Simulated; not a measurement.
# Ge4Bi8, PBE: a self-consistent calculation at fixed positions

Program: an electronic-structure code (development build), plane waves with its own PAW datasets. The cell is a known structure type with other elements put in, then strained and with its atoms displaced. It was generated, and needn't be a real material.

## Input

Lengths are in Å, energies in eV and positions fractional. Keys for the starting density, mixing and convergence are left out.

```yaml
crystal:
  lattice:
    - [6.746858, 0.021317, 0.007943]
    - [0.021317, 6.752739, -0.02165]
    - [0.007943, -0.02165, 6.785081]
  atoms:
    - { symbol: Ge, position: [0.027741, 0.051034, 0.954917] }
    - { symbol: Ge, position: [0.499079, 0.989947, 0.552807] }
    - { symbol: Ge, position: [0.478678, 0.493483, 0.038207] }
    - { symbol: Ge, position: [0.016972, 0.476041, 0.476091] }
    - { symbol: Bi, position: [0.38418, 0.324384, 0.425832] }
    - { symbol: Bi, position: [0.091072, 0.599444, 0.862597] }
    - { symbol: Bi, position: [0.882519, 0.130654, 0.680886] }
    - { symbol: Bi, position: [0.610323, 0.911908, 0.106814] }
    - { symbol: Bi, position: [0.595041, 0.675994, 0.686612] }
    - { symbol: Bi, position: [0.903455, 0.41159, 0.133113] }
    - { symbol: Bi, position: [0.120479, 0.834523, 0.411828] }
    - { symbol: Bi, position: [0.338657, 0.215359, 0.9055] }
kpoints:
  mp_grid: { grid: [3, 3, 3], shift: [0.5, 0.0, 0.0] }
magnetization:
  spin_polarized: false
scf:
  occupations: { method: fermi_dirac }
  lower_state_search: "off"
hamiltonian:
  pseudopotentials: { kind: paw }
  xc: pbe
basis:
  ecutwfc: 420
```

## Result

- Free energy: -116340.6403 eV per cell, -9695.0534 eV per atom (its zero depends on the PAW datasets)
- Energy extrapolated to zero smearing: -116340.5474 eV per cell
- Valence electrons: 176
- k-points at the start of the run: 14
- Spin: not polarised

Electrons near each atom are the smooth valence density's integral over a sphere (radii in Å: Ge 1.40, Bi 1.40). The spheres may overlap, only waves up to 11 Å⁻¹ are summed, and the values aren't ionic charges.

| Atom | Electrons |
|---|---|
| Ge 1 | 13.55 |
| Ge 2 | 13.18 |
| Ge 3 | 13.21 |
| Ge 4 | 13.22 |
| Bi 5 | 12.96 |
| Bi 6 | 13.02 |
| Bi 7 | 13.17 |
| Bi 8 | 12.80 |
| Bi 9 | 12.95 |
| Bi 10 | 13.09 |
| Bi 11 | 12.88 |
| Bi 12 | 13.22 |

Long-wave Fourier components of the smooth valence density, as its integral over the cell times exp(-iG·r), in electrons:

| h k l | d, Å | Re | Im |
|---|---|---|---|
| 0 0 1 | 6.785 | 4.88 | 13.2 |
| 0 1 0 | 6.753 | -4.44 | -9.00 |
| 1 0 0 | 6.747 | 3.20 | -9.20 |
| 0 1 -1 | 4.802 | -4.35 | -15.5 |
| 1 0 1 | 4.790 | -0.23 | 4.77 |
| 1 1 0 | 4.788 | -14.2 | 2.51 |
| 1 0 -1 | 4.778 | 1.56 | 2.21 |
| 0 1 1 | 4.771 | -5.07 | 1.78 |
| 1 -1 0 | 4.758 | 0.12 | 9.74 |
| 1 1 -1 | 3.917 | 8.11 | -8.19 |
| 1 -1 1 | 3.907 | 12.0 | 14.9 |
| 1 1 1 | 3.907 | 13.9 | -1.89 |
| 1 -1 -1 | 3.884 | 32.9 | -3.80 |
| 0 0 2 | 3.393 | 36.3 | -1.06 |

This state isn't known to be the ground state.
